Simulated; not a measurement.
# Sm3In3Mg3, a composed functional: a self-consistent calculation at fixed positions

Program: an electronic-structure code (development build), plane waves with its own PAW datasets. The cell is strained, with displaced atoms. It was generated, and needn't be a real material.

## Input

Lengths are in Å, energies in eV and positions fractional. Keys for the starting density, mixing and convergence are left out.

```yaml
crystal:
  lattice:
    - [3.731933, 6.511402, -0.04964]
    - [-3.779662, 6.538958, -0.031759]
    - [-0.011046, -0.029032, 4.636369]
  atoms:
    - { symbol: Sm, position: [0.49949, 0.518755, 0.937431] }
    - { symbol: Sm, position: [0.445799, 0.054626, 0.990032] }
    - { symbol: Sm, position: [0.012262, 0.536194, 0.07211] }
    - { symbol: In, position: [0.031022, 0.995936, 0.990299] }
    - { symbol: Mg, position: [0.252473, 0.71098, 0.52351] }
    - { symbol: Mg, position: [0.759887, 0.013184, 0.510016] }
    - { symbol: Mg, position: [0.037476, 0.206444, 0.606687] }
    - { symbol: In, position: [0.33278, 0.321038, 0.480656] }
    - { symbol: In, position: [0.744337, 0.578051, 0.527423] }
kpoints:
  mp_grid: { grid: [3, 3, 4], shift: [0.0, 0.5, 0.0] }
magnetization:
  spin_polarized: false
scf:
  occupations: { method: fermi_dirac }
  lower_state_search: "off"
hamiltonian:
  pseudopotentials: { kind: paw }
  xc: { exchange: { rpbe: 0.16, slater: 0.84 }, correlation: pbe }
basis:
  ecutwfc: 420
```

## Result

- Free energy: -46040.9680 eV per cell, -5115.6631 eV per atom (its zero depends on the PAW datasets)
- Energy extrapolated to zero smearing: -46039.7324 eV per cell
- Valence electrons: 117
- k-points at the start of the run: 19
- Spin: not polarised

Electrons near each atom are the smooth valence density's integral over a sphere (radii in Å: Sm 1.40, In 1.40, Mg 1.40). The spheres may overlap, only waves up to 11 Å⁻¹ are summed, and the values aren't ionic charges.

| Atom | Electrons |
|---|---|
| Sm 1 | 13.79 |
| Sm 2 | 13.74 |
| Sm 3 | 13.77 |
| In 4 | 11.59 |
| Mg 5 | 9.14 |
| Mg 6 | 8.92 |
| Mg 7 | 9.24 |
| In 8 | 11.83 |
| In 9 | 11.68 |

Long-wave Fourier components of the smooth valence density, as its integral over the cell times exp(-iG·r), in electrons:

| h k l | d, Å | Re | Im |
|---|---|---|---|
| 0 1 0 | 6.531 | -8.42 | -5.26 |
| 1 1 0 | 6.525 | -2.94 | 1.76 |
| 1 0 0 | 6.489 | 1.41 | -8.55 |
| 0 0 1 | 4.636 | 0.49 | 8.22 |
| 1 1 -1 | 3.802 | -9.12 | -12.2 |
| 1 0 -1 | 3.791 | -2.00 | -2.28 |
| 0 1 -1 | 3.784 | 1.67 | 0.59 |
| 0 1 1 | 3.777 | 6.88 | 5.15 |
| 1 2 0 | 3.776 | 5.02 | 18.2 |
| 1 1 1 | 3.757 | 7.51 | 7.11 |
| 1 -1 0 | 3.756 | 10.4 | -0.70 |
| 1 0 1 | 3.754 | -3.43 | -9.19 |
| 2 1 0 | 3.752 | 7.99 | -11.3 |
| 0 2 0 | 3.265 | 26.7 | -20.8 |

This state isn't known to be the ground state.
